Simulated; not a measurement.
# La2Fe2O2As2, a composed functional: a self-consistent calculation at fixed positions

Program: an electronic-structure code (development build), plane waves with its own PAW datasets. The cell is a known structure type with other elements put in, at an estimated volume. It was generated, and needn't be a real material.

## Input

Lengths are in Å, energies in eV and positions fractional. Keys for the starting density, mixing and convergence are left out.

```yaml
crystal:
  lattice:
    - [4.06997195, 0.0, 0.0]
    - [0.0, 4.06997195, 0.0]
    - [0.0, 0.0, 8.77827099]
  atoms:
    - { symbol: La, position: [0.25, 0.25, 0.1399] }
    - { symbol: La, position: [0.75, 0.75, 0.8601] }
    - { symbol: Fe, position: [0.75, 0.25, 0.5] }
    - { symbol: Fe, position: [0.25, 0.75, 0.5] }
    - { symbol: O, position: [0.75, 0.25, 0.0] }
    - { symbol: O, position: [0.25, 0.75, 0.0] }
    - { symbol: As, position: [0.25, 0.25, 0.6565] }
    - { symbol: As, position: [0.75, 0.75, 0.3435] }
kpoints:
  mp_grid: { grid: [5, 5, 2], shift: [0.5, 0.5, 0.0] }
magnetization:
  spin_polarized: false
scf:
  occupations: { method: fermi_dirac }
  lower_state_search: "off"
hamiltonian:
  pseudopotentials: { kind: paw }
  xc: { exchange: { slater: 0.61, pbe: 0.39 }, correlation: lda }
basis:
  ecutwfc: 420
```

## Result

- Free energy: -32023.1509 eV per cell, -4002.8939 eV per atom (its zero depends on the PAW datasets)
- Energy extrapolated to zero smearing: -32023.0718 eV per cell
- Valence electrons: 96
- k-points at the start of the run: 12
- Spin: not polarised

Electrons near each atom are the smooth valence density's integral over a sphere (radii in Å: La 1.40, Fe 1.40, O 0.95, As 1.40). The spheres may overlap, only waves up to 11 Å⁻¹ are summed, and the values aren't ionic charges.

| Atom | Electrons |
|---|---|
| La 1 | 8.29 |
| La 2 | 8.29 |
| Fe 3 | 15.67 |
| Fe 4 | 15.67 |
| O 5 | 5.71 |
| O 6 | 5.71 |
| As 7 | 14.24 |
| As 8 | 14.24 |

Long-wave Fourier components of the smooth valence density, as its integral over the cell times exp(-iG·r), in electrons:

| h k l | d, Å | Re | Im |
|---|---|---|---|
| 0 0 1 | 8.778 | -22.5 | 0.00 |
| 0 0 2 | 4.389 | 25.9 | 0.00 |
| 0 1 1 | 3.692 | 10.5 | 0.00 |
| 0 1 -1 | 3.692 | -10.5 | 0.00 |
| 1 0 1 | 3.692 | 10.5 | 0.00 |
| 1 0 -1 | 3.692 | -10.5 | 0.00 |
| 0 1 2 | 2.984 | -26.4 | 0.00 |
| 0 1 -2 | 2.984 | 26.4 | 0.00 |
| 1 0 2 | 2.984 | -26.4 | 0.00 |
| 1 0 -2 | 2.984 | 26.4 | 0.00 |
| 0 0 3 | 2.926 | -0.86 | 0.00 |
| 1 1 0 | 2.878 | 4.09 | 0.00 |
| 1 -1 0 | 2.878 | -4.09 | 0.00 |
| 1 1 1 | 2.735 | -7.03 | 0.00 |

This state isn't known to be the ground state.
